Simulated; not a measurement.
# Tl3H3K3, PBE: a self-consistent calculation at fixed positions

Program: an electronic-structure code (development build), plane waves with its own PAW datasets. The cell is a known structure type with other elements put in, then strained and with its atoms displaced. It was generated, and needn't be a real material.

## Input

Lengths are in Å, energies in eV and positions fractional. Keys for the starting density, mixing and convergence are left out.

```yaml
crystal:
  lattice:
    - [3.947144, 6.821765, -0.023464]
    - [-3.876733, 6.781113, 0.003332]
    - [-0.013136, -0.005698, 3.833632]
  atoms:
    - { symbol: Tl, position: [0.252419, 0.734091, 0.975051] }
    - { symbol: Tl, position: [0.762871, 0.995506, 0.015366] }
    - { symbol: Tl, position: [0.008423, 0.220445, 0.999335] }
    - { symbol: H, position: [0.003256, 0.982026, 0.445202] }
    - { symbol: H, position: [0.340109, 0.336399, 0.972704] }
    - { symbol: H, position: [0.679305, 0.657029, 0.060288] }
    - { symbol: K, position: [0.577781, 0.417747, 0.474743] }
    - { symbol: K, position: [0.393075, 0.995751, 0.541336] }
    - { symbol: K, position: [0.002259, 0.590355, 0.474921] }
kpoints:
  mp_grid: { grid: [3, 3, 5], shift: [0.5, 0.0, 0.5] }
magnetization:
  spin_polarized: false
scf:
  occupations: { method: fermi_dirac, width: 0.072 }
  lower_state_search: "off"
hamiltonian:
  pseudopotentials: { kind: paw }
  xc: pbe
basis:
  ecutwfc: 420
```

## Result

- Free energy: -38991.0719 eV per cell, -4332.3413 eV per atom (its zero depends on the PAW datasets)
- Energy extrapolated to zero smearing: -38991.0360 eV per cell
- Valence electrons: 69
- k-points at the start of the run: 23
- Spin: not polarised

Electrons near each atom are the smooth valence density's integral over a sphere (radii in Å: Tl 1.40, H 0.66, K 1.40). The spheres may overlap, only waves up to 11 Å⁻¹ are summed, and the values aren't ionic charges.

| Atom | Electrons |
|---|---|
| Tl 1 | 11.30 |
| Tl 2 | 11.27 |
| Tl 3 | 11.28 |
| H 4 | 0.54 |
| H 5 | 0.55 |
| H 6 | 0.55 |
| K 7 | 7.89 |
| K 8 | 7.89 |
| K 9 | 7.88 |

Long-wave Fourier components of the smooth valence density, as its integral over the cell times exp(-iG·r), in electrons:

| h k l | d, Å | Re | Im |
|---|---|---|---|
| 1 0 0 | 6.812 | 6.85 | -1.87 |
| 1 1 0 | 6.801 | 8.68 | 0.66 |
| 0 1 0 | 6.752 | 6.59 | 1.09 |
| 2 1 0 | 3.941 | -14.2 | -4.30 |
| 1 -1 0 | 3.912 | -9.83 | 5.89 |
| 1 2 0 | 3.905 | -14.4 | 1.94 |
| 0 0 1 | 3.834 | 8.85 | -0.25 |
| 2 0 0 | 3.406 | 2.07 | 1.38 |
| 2 2 0 | 3.401 | 0.98 | 0.98 |
| 0 2 0 | 3.376 | 3.63 | -3.76 |
| 1 0 -1 | 3.352 | 6.54 | 1.92 |
| 1 1 -1 | 3.344 | 8.92 | 1.16 |
| 0 1 1 | 3.340 | 9.94 | 1.60 |
| 1 1 1 | 3.335 | 12.3 | 0.73 |

This state isn't known to be the ground state.
